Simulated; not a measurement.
# Cr6Ir2, a composed functional: a self-consistent calculation at fixed positions

Program: an electronic-structure code (development build), plane waves with its own PAW datasets. The cell is strained, with displaced atoms. It was generated, and needn't be a real material.

## Input

Lengths are in Å, energies in eV and positions fractional. Keys for the starting density, mixing and convergence are left out.

```yaml
crystal:
  lattice:
    - [4.730715, 0.013045, -0.016721]
    - [0.013045, 4.643833, 0.004918]
    - [-0.016721, 0.004918, 4.697185]
  atoms:
    - { symbol: Cr, position: [0.282157, 0.010913, 0.498254] }
    - { symbol: Cr, position: [0.512417, 0.766148, 0.995762] }
    - { symbol: Cr, position: [0.759976, 0.988386, 0.462464] }
    - { symbol: Cr, position: [0.543823, 0.316573, 0.002231] }
    - { symbol: Cr, position: [0.970416, 0.528588, 0.772877] }
    - { symbol: Cr, position: [0.025762, 0.541658, 0.303058] }
    - { symbol: Ir, position: [0.959457, 0.001274, 0.025494] }
    - { symbol: Ir, position: [0.531616, 0.549179, 0.535713] }
kpoints:
  mp_grid: { grid: [4, 4, 4], shift: [0.5, 0.5, 0.0] }
magnetization:
  spin_polarized: false
scf:
  occupations: { method: fermi_dirac }
  lower_state_search: "off"
hamiltonian:
  pseudopotentials: { kind: paw }
  xc: { exchange: { slater: 0.58, rpbe: 0.42 }, correlation: pbe }
basis:
  ecutwfc: 420
```

## Result

- Free energy: -43461.1860 eV per cell, -5432.6482 eV per atom (its zero depends on the PAW datasets)
- Energy extrapolated to zero smearing: -43461.0325 eV per cell
- Valence electrons: 118
- k-points at the start of the run: 32
- Spin: not polarised

Electrons near each atom are the smooth valence density's integral over a sphere (radii in Å: Cr 1.40, Ir 1.40). The spheres may overlap, only waves up to 11 Å⁻¹ are summed, and the values aren't ionic charges.

| Atom | Electrons |
|---|---|
| Cr 1 | 13.73 |
| Cr 2 | 14.20 |
| Cr 3 | 14.24 |
| Cr 4 | 14.04 |
| Cr 5 | 14.04 |
| Cr 6 | 13.89 |
| Ir 7 | 16.36 |
| Ir 8 | 16.51 |

Long-wave Fourier components of the smooth valence density, as its integral over the cell times exp(-iG·r), in electrons:

| h k l | d, Å | Re | Im |
|---|---|---|---|
| 1 0 0 | 4.731 | -1.67 | 10.7 |
| 0 0 1 | 4.697 | -1.66 | -1.34 |
| 0 1 0 | 4.644 | -2.41 | 10.1 |
| 1 0 -1 | 3.345 | 1.91 | 9.00 |
| 1 1 0 | 3.323 | 2.73 | -0.38 |
| 1 0 1 | 3.321 | -0.45 | 1.10 |
| 0 1 1 | 3.306 | -0.53 | -10.2 |
| 1 -1 0 | 3.305 | 3.16 | -0.48 |
| 0 1 -1 | 3.299 | 0.06 | 3.90 |
| 1 1 -1 | 2.717 | 1.76 | 4.07 |
| 1 -1 -1 | 2.711 | -1.33 | 1.06 |
| 1 1 1 | 2.708 | 15.9 | 2.36 |
| 1 -1 1 | 2.695 | 6.66 | 1.91 |
| 2 0 0 | 2.365 | 27.4 | -0.16 |

This state isn't known to be the ground state.
